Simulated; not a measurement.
# Ba5Cd2Ge4F2, PBE: a self-consistent calculation at fixed positions

Program: an electronic-structure code (development build), plane waves with its own PAW datasets. The cell is a known structure type with other elements put in, then strained and with its atoms displaced. It was generated, and needn't be a real material.

## Input

Lengths are in Å, energies in eV and positions fractional. Keys for the starting density, mixing and convergence are left out.

```yaml
crystal:
  lattice:
    - [-0.001121, 4.889393, -0.000681]
    - [8.560583, -2.446658, 0.000889]
    - [-0.343733, 2.446021, -8.945166]
  atoms:
    - { symbol: Ba, position: [0.038706, 0.376918, 0.287873] }
    - { symbol: Ba, position: [0.936175, 0.644017, 0.724997] }
    - { symbol: Ba, position: [0.325409, 0.948606, 0.357689] }
    - { symbol: Ba, position: [0.640709, 0.078219, 0.683355] }
    - { symbol: Ba, position: [0.952567, 0.023929, 0.977515] }
    - { symbol: Cd, position: [0.301552, 0.371285, 0.870358] }
    - { symbol: Cd, position: [0.750563, 0.56081, 0.095168] }
    - { symbol: Ge, position: [0.341869, 0.724563, 0.014016] }
    - { symbol: Ge, position: [0.653446, 0.291387, 0.982112] }
    - { symbol: Ge, position: [0.422178, 0.359412, 0.5855] }
    - { symbol: Ge, position: [0.604993, 0.612329, 0.434701] }
    - { symbol: F, position: [0.130221, 0.951267, 0.67504] }
    - { symbol: F, position: [0.882713, 0.067991, 0.310566] }
kpoints:
  mp_grid: { grid: [4, 2, 2], shift: [0.5, 0.5, 0.0] }
magnetization:
  spin_polarized: false
scf:
  occupations: { method: fermi_dirac }
  lower_state_search: "off"
hamiltonian:
  pseudopotentials: { kind: paw }
  xc: pbe
basis:
  ecutwfc: 420
```

## Result

- Free energy: -65062.1376 eV per cell, -5004.7798 eV per atom (its zero depends on the PAW datasets)
- Energy extrapolated to zero smearing: -65062.0451 eV per cell
- Valence electrons: 160
- k-points at the start of the run: 8
- Spin: not polarised

Electrons near each atom are the smooth valence density's integral over a sphere (radii in Å: Ba 1.40, Cd 1.40, Ge 1.40, F 0.96). The spheres may overlap, only waves up to 11 Å⁻¹ are summed, and the values aren't ionic charges.

| Atom | Electrons |
|---|---|
| Ba 1 | 7.38 |
| Ba 2 | 7.38 |
| Ba 3 | 7.33 |
| Ba 4 | 7.43 |
| Ba 5 | 7.43 |
| Cd 6 | 18.92 |
| Cd 7 | 18.83 |
| Ge 8 | 12.74 |
| Ge 9 | 13.07 |
| Ge 10 | 12.91 |
| Ge 11 | 12.77 |
| F 12 | 6.71 |
| F 13 | 6.68 |

Long-wave Fourier components of the smooth valence density, as its integral over the cell times exp(-iG·r), in electrons:

| h k l | d, Å | Re | Im |
|---|---|---|---|
| 0 0 1 | 8.945 | 22.3 | 7.20 |
| 0 1 0 | 8.554 | -29.6 | -10.6 |
| 0 1 -1 | 6.304 | -28.8 | -5.04 |
| 0 1 1 | 6.067 | -0.46 | -0.79 |
| 1 -1 1 | 4.559 | -6.22 | 7.67 |
| 1 0 0 | 4.558 | -18.7 | 3.96 |
| 1 -1 0 | 4.535 | 23.4 | -13.3 |
| 1 0 1 | 4.535 | 23.9 | -2.44 |
| 0 0 2 | 4.472 | 23.0 | 3.06 |
| 0 2 0 | 4.277 | 10.2 | 3.03 |
| 0 1 -2 | 4.027 | -29.9 | 0.87 |
| 0 2 -1 | 3.917 | 5.94 | 11.9 |
| 0 1 2 | 3.902 | -7.45 | 8.15 |
| 0 2 1 | 3.802 | -32.8 | -6.68 |

This state isn't known to be the ground state.
